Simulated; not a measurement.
# Cs2Co4Pt2, HSE06: a self-consistent calculation at fixed positions

Program: an electronic-structure code (development build), plane waves with its own PAW datasets. The cell is a known structure type with other elements put in, at an estimated volume. It was generated, and needn't be a real material.

## Input

Lengths are in Å, energies in eV and positions fractional. Keys for the starting density, mixing and convergence are left out.

```yaml
crystal:
  lattice:
    - [3.86472745, 0.0, 0.0]
    - [1.93236372, -8.48258989, 0.0]
    - [0.0, 0.0, -5.02354508]
  atoms:
    - { symbol: Cs, position: [0.583, 0.834, 0.75] }
    - { symbol: Cs, position: [0.417, 0.166, 0.25] }
    - { symbol: Co, position: [0.2199, 0.5602, 0.75] }
    - { symbol: Co, position: [0.7801, 0.4398, 0.25] }
    - { symbol: Pt, position: [0.8001, 0.3998, 0.75] }
    - { symbol: Pt, position: [0.1999, 0.6002, 0.25] }
    - { symbol: Co, position: [0.9295, 0.141, 0.75] }
    - { symbol: Co, position: [0.0705, 0.859, 0.25] }
kpoints:
  mp_grid: { grid: [3, 1, 2], shift: [0, 0, 0] }
magnetization:
  spin_polarized: false
scf:
  occupations: { method: fermi_dirac }
hamiltonian:
  pseudopotentials: { kind: paw }
  xc: hse06
basis:
  ecutwfc: 420
```

## Result

The hybrid ran on the mesh above. Its free energy and density were then corrected to a 5×2×4 mesh, by adding the change that a PBE run showed between the two meshes.

- Free energy: -56884.8308 eV per cell, -7110.6038 eV per atom (its zero depends on the PAW datasets)
- Valence electrons: 122
- k-points at the start of the run: 4
- Spin: not polarised

Electrons near each atom are the smooth valence density's integral over a sphere (radii in Å: Cs 1.40, Co 1.39, Pt 1.40). The spheres may overlap, only waves up to 11 Å⁻¹ are summed, and the values aren't ionic charges.

| Atom | Electrons |
|---|---|
| Cs 1 | 6.78 |
| Cs 2 | 6.78 |
| Co 3 | 16.74 |
| Co 4 | 16.74 |
| Pt 5 | 17.24 |
| Pt 6 | 17.24 |
| Co 7 | 16.56 |
| Co 8 | 16.56 |

Long-wave Fourier components of the smooth valence density, as its integral over the cell times exp(-iG·r), in electrons:

| h k l | d, Å | Re | Im |
|---|---|---|---|
| 0 1 0 | 8.483 | -29.1 | 0.00 |
| 0 1 1 | 4.322 | 19.6 | 0.00 |
| 0 1 -1 | 4.322 | -19.6 | 0.00 |
| 0 2 0 | 4.241 | 18.9 | 0.00 |
| 1 1 0 | 3.768 | 30.9 | 0.00 |
| 1 0 0 | 3.768 | 31.0 | 0.00 |
| 0 2 1 | 3.241 | 15.6 | 0.00 |
| 0 2 -1 | 3.241 | -15.6 | 0.00 |
| 1 2 0 | 3.191 | -26.3 | 0.00 |
| 1 -1 0 | 3.191 | -26.3 | 0.00 |
| 1 1 1 | 3.014 | 9.66 | 0.00 |
| 1 1 -1 | 3.014 | -9.66 | 0.00 |
| 1 0 1 | 3.014 | -9.65 | 0.00 |
| 1 0 -1 | 3.014 | 9.65 | 0.00 |

This state isn't known to be the ground state.
